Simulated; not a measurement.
# O3Ca3B, r2SCAN: a self-consistent calculation at fixed positions

Program: an electronic-structure code (development build), plane waves with its own PAW datasets. The cell is a known structure type with other elements put in, at an estimated volume. It was generated, and needn't be a real material.

## Input

Lengths are in Å, energies in eV and positions fractional. Keys for the starting density, mixing and convergence are left out.

```yaml
crystal:
  lattice:
    - [3.539533, 0.0, 0.0]
    - [0.0, 3.539533, 0.0]
    - [0.0, 0.0, 8.190766]
  atoms:
    - { symbol: O, position: [0.0, 0.0, 0.3354] }
    - { symbol: O, position: [0.0, 0.0, 0.6646] }
    - { symbol: Ca, position: [0.5, 0.5, 0.2778] }
    - { symbol: Ca, position: [0.5, 0.5, 0.7222] }
    - { symbol: O, position: [0.5, 0.5, 0.0] }
    - { symbol: Ca, position: [0.0, 0.0, 0.0] }
    - { symbol: B, position: [0.0, 0.0, 0.5] }
kpoints:
  mp_grid: { grid: [5, 5, 3], shift: [0.0, 0.0, 0.5] }
magnetization:
  spin_polarized: false
scf:
  occupations: { method: fermi_dirac, width: 0.0256 }
  lower_state_search: "off"
hamiltonian:
  pseudopotentials: { kind: paw }
  xc: r2scan
basis:
  ecutwfc: 500
```

## Result

- Free energy: -7333.1671 eV per cell, -1047.5953 eV per atom (its zero depends on the PAW datasets)
- Energy extrapolated to zero smearing: -7333.1613 eV per cell
- Valence electrons: 51
- k-points at the start of the run: 12
- Spin: not polarised

Electrons near each atom are the smooth valence density's integral over a sphere (radii in Å: O 0.95, Ca 1.40, B 1.15). The spheres may overlap, only waves up to 11 Å⁻¹ are summed, and the values aren't ionic charges.

| Atom | Electrons |
|---|---|
| O 1 | 5.86 |
| O 2 | 5.86 |
| Ca 3 | 8.60 |
| Ca 4 | 8.60 |
| O 5 | 5.66 |
| Ca 6 | 8.59 |
| B 7 | 4.48 |

Long-wave Fourier components of the smooth valence density, as its integral over the cell times exp(-iG·r), in electrons:

| h k l | d, Å | Re | Im |
|---|---|---|---|
| 0 0 1 | 8.191 | 3.07 | 0.00 |
| 0 0 2 | 4.095 | -3.74 | 0.00 |
| 0 1 0 | 3.539 | -0.23 | 0.00 |
| 1 0 0 | 3.539 | -0.23 | 0.00 |
| 0 1 1 | 3.249 | -2.78 | 0.00 |
| 0 1 -1 | 3.249 | -2.78 | 0.00 |
| 1 0 1 | 3.249 | -2.78 | 0.00 |
| 1 0 -1 | 3.249 | -2.78 | 0.00 |
| 0 0 3 | 2.730 | 22.0 | 0.00 |
| 0 1 2 | 2.678 | 7.41 | 0.00 |
| 0 1 -2 | 2.678 | 7.41 | 0.00 |
| 1 0 2 | 2.678 | 7.41 | 0.00 |
| 1 0 -2 | 2.678 | 7.41 | 0.00 |
| 1 1 0 | 2.503 | 27.0 | 0.00 |

This state isn't known to be the ground state.
